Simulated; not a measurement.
# S4Nb2, r2SCAN: a self-consistent calculation at fixed positions

Program: an electronic-structure code (development build), plane waves with its own PAW datasets. The cell is a known structure type with other elements put in, at an estimated volume. It was generated, and needn't be a real material.

## Input

Lengths are in Å, energies in eV and positions fractional. Keys for the starting density, mixing and convergence are left out.

```yaml
crystal:
  lattice:
    - [3.704186, 0.0, 0.0]
    - [0.0, 3.704186, 0.0]
    - [0.0, 0.0, 7.568441]
  atoms:
    - { symbol: S, position: [0.0, 0.0, 0.0] }
    - { symbol: S, position: [0.5, 0.5, 0.0] }
    - { symbol: S, position: [0.5, 0.0, 0.63] }
    - { symbol: S, position: [0.0, 0.5, 0.37] }
    - { symbol: Nb, position: [0.5, 0.0, 0.27] }
    - { symbol: Nb, position: [0.0, 0.5, 0.73] }
kpoints:
  mp_grid: { grid: [5, 5, 3], shift: [0.5, 0.5, 0.5] }
magnetization:
  spin_polarized: false
scf:
  occupations: { method: fermi_dirac }
  lower_state_search: "off"
hamiltonian:
  pseudopotentials: { kind: paw }
  xc: r2scan
basis:
  ecutwfc: 500
```

## Result

- Free energy: -12752.9465 eV per cell, -2125.4911 eV per atom (its zero depends on the PAW datasets)
- Energy extrapolated to zero smearing: -12752.8074 eV per cell
- Valence electrons: 50
- k-points at the start of the run: 12
- Spin: not polarised

Electrons near each atom are the smooth valence density's integral over a sphere (radii in Å: S 1.32, Nb 1.40). The spheres may overlap, only waves up to 11 Å⁻¹ are summed, and the values aren't ionic charges.

| Atom | Electrons |
|---|---|
| S 1 | 5.36 |
| S 2 | 5.36 |
| S 3 | 5.41 |
| S 4 | 5.41 |
| Nb 5 | 11.06 |
| Nb 6 | 11.06 |

Long-wave Fourier components of the smooth valence density, as the integral over the cell of the density times exp(-iG·r), in electrons:

| h k l | d, Å | Re | Im |
|---|---|---|---|
| 0 0 1 | 7.568 | 0.40 | 0.00 |
| 0 0 2 | 3.784 | -9.48 | 0.00 |
| 0 1 1 | 3.327 | 0.00 | -10.3 |
| 0 1 -1 | 3.327 | 0.00 | 10.3 |
| 1 0 1 | 3.327 | 0.00 | 10.3 |
| 1 0 -1 | 3.327 | 0.00 | -10.3 |
| 0 1 2 | 2.647 | 0.00 | -1.30 |
| 0 1 -2 | 2.647 | 0.00 | 1.30 |
| 1 0 2 | 2.647 | 0.00 | 1.30 |
| 1 0 -2 | 2.647 | 0.00 | -1.30 |
| 1 1 0 | 2.619 | -11.4 | 0.00 |
| 1 -1 0 | 2.619 | -11.4 | 0.00 |
| 0 0 3 | 2.523 | 10.3 | 0.00 |
| 1 1 1 | 2.475 | 7.17 | 0.00 |

This state isn't known to be the ground state.
